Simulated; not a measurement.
# Si8Rh2Ce3, r2SCAN: a self-consistent calculation at fixed positions

Program: an electronic-structure code (development build), plane waves with its own PAW datasets. The cell is a known structure type with other elements put in, at an estimated volume. It was generated, and needn't be a real material.

## Input

Lengths are in Å, energies in eV and positions fractional. Keys for the starting density, mixing and convergence are left out.

```yaml
crystal:
  lattice:
    - [4.176732, 0.0, 0.0]
    - [2.088366, -13.26933, 0.0]
    - [0.0, 0.0, -4.272434]
  atoms:
    - { symbol: Si, position: [0.4077, 0.1846, 0.0] }
    - { symbol: Si, position: [0.5923, 0.8154, 0.0] }
    - { symbol: Si, position: [0.4534, 0.0932, 0.5] }
    - { symbol: Si, position: [0.5466, 0.9068, 0.5] }
    - { symbol: Si, position: [0.224, 0.552, 0.0] }
    - { symbol: Si, position: [0.776, 0.448, 0.0] }
    - { symbol: Rh, position: [0.1335, 0.733, 0.0] }
    - { symbol: Rh, position: [0.8665, 0.267, 0.0] }
    - { symbol: Ce, position: [0.0, 0.0, 0.0] }
    - { symbol: Si, position: [0.0941, 0.8118, 0.5] }
    - { symbol: Si, position: [0.9059, 0.1882, 0.5] }
    - { symbol: Ce, position: [0.3162, 0.3676, 0.5] }
    - { symbol: Ce, position: [0.6838, 0.6324, 0.5] }
kpoints:
  mp_grid: { grid: [4, 2, 4], shift: [0.0, 0.5, 0.0] }
magnetization:
  spin_polarized: false
scf:
  occupations: { method: fermi_dirac }
  lower_state_search: standard
hamiltonian:
  pseudopotentials: { kind: paw }
  xc: r2scan
basis:
  ecutwfc: 500
```

## Result

- Free energy: -37721.8284 eV per cell, -2901.6791 eV per atom (its zero depends on the PAW datasets)
- Energy extrapolated to zero smearing: -37721.5835 eV per cell
- Valence electrons: 102
- k-points at the start of the run: 12
- Spin: not polarised

Electrons near each atom are the smooth valence density's integral over a sphere (radii in Å: Si 1.40, Rh 1.40, Ce 1.40). The spheres may overlap, only waves up to 11 Å⁻¹ are summed, and the values aren't ionic charges.

| Atom | Electrons |
|---|---|
| Si 1 | 3.70 |
| Si 2 | 3.70 |
| Si 3 | 3.67 |
| Si 4 | 3.67 |
| Si 5 | 3.47 |
| Si 6 | 3.47 |
| Rh 7 | 16.77 |
| Rh 8 | 16.77 |
| Ce 9 | 9.32 |
| Si 10 | 3.69 |
| Si 11 | 3.69 |
| Ce 12 | 9.28 |
| Ce 13 | 9.28 |

Long-wave Fourier components of the smooth valence density, as its integral over the cell times exp(-iG·r), in electrons:

| h k l | d, Å | Re | Im |
|---|---|---|---|
| 0 1 0 | 13.269 | -2.52 | 0.00 |
| 0 2 0 | 6.635 | -23.5 | 0.00 |
| 0 3 0 | 4.423 | 16.2 | 0.00 |
| 0 0 1 | 4.272 | 19.7 | 0.00 |
| 1 0 0 | 4.126 | 15.7 | 0.00 |
| 1 1 0 | 4.126 | 15.7 | 0.00 |
| 0 1 1 | 4.067 | 6.15 | 0.00 |
| 0 1 -1 | 4.067 | 6.15 | 0.00 |
| 1 2 0 | 3.777 | -6.48 | 0.00 |
| 1 -1 0 | 3.777 | -6.47 | 0.00 |
| 0 2 1 | 3.592 | -15.6 | 0.00 |
| 0 2 -1 | 3.592 | -15.6 | 0.00 |
| 0 4 0 | 3.317 | 14.7 | 0.00 |
| 1 3 0 | 3.282 | -13.6 | 0.00 |

This state isn't known to be the ground state.
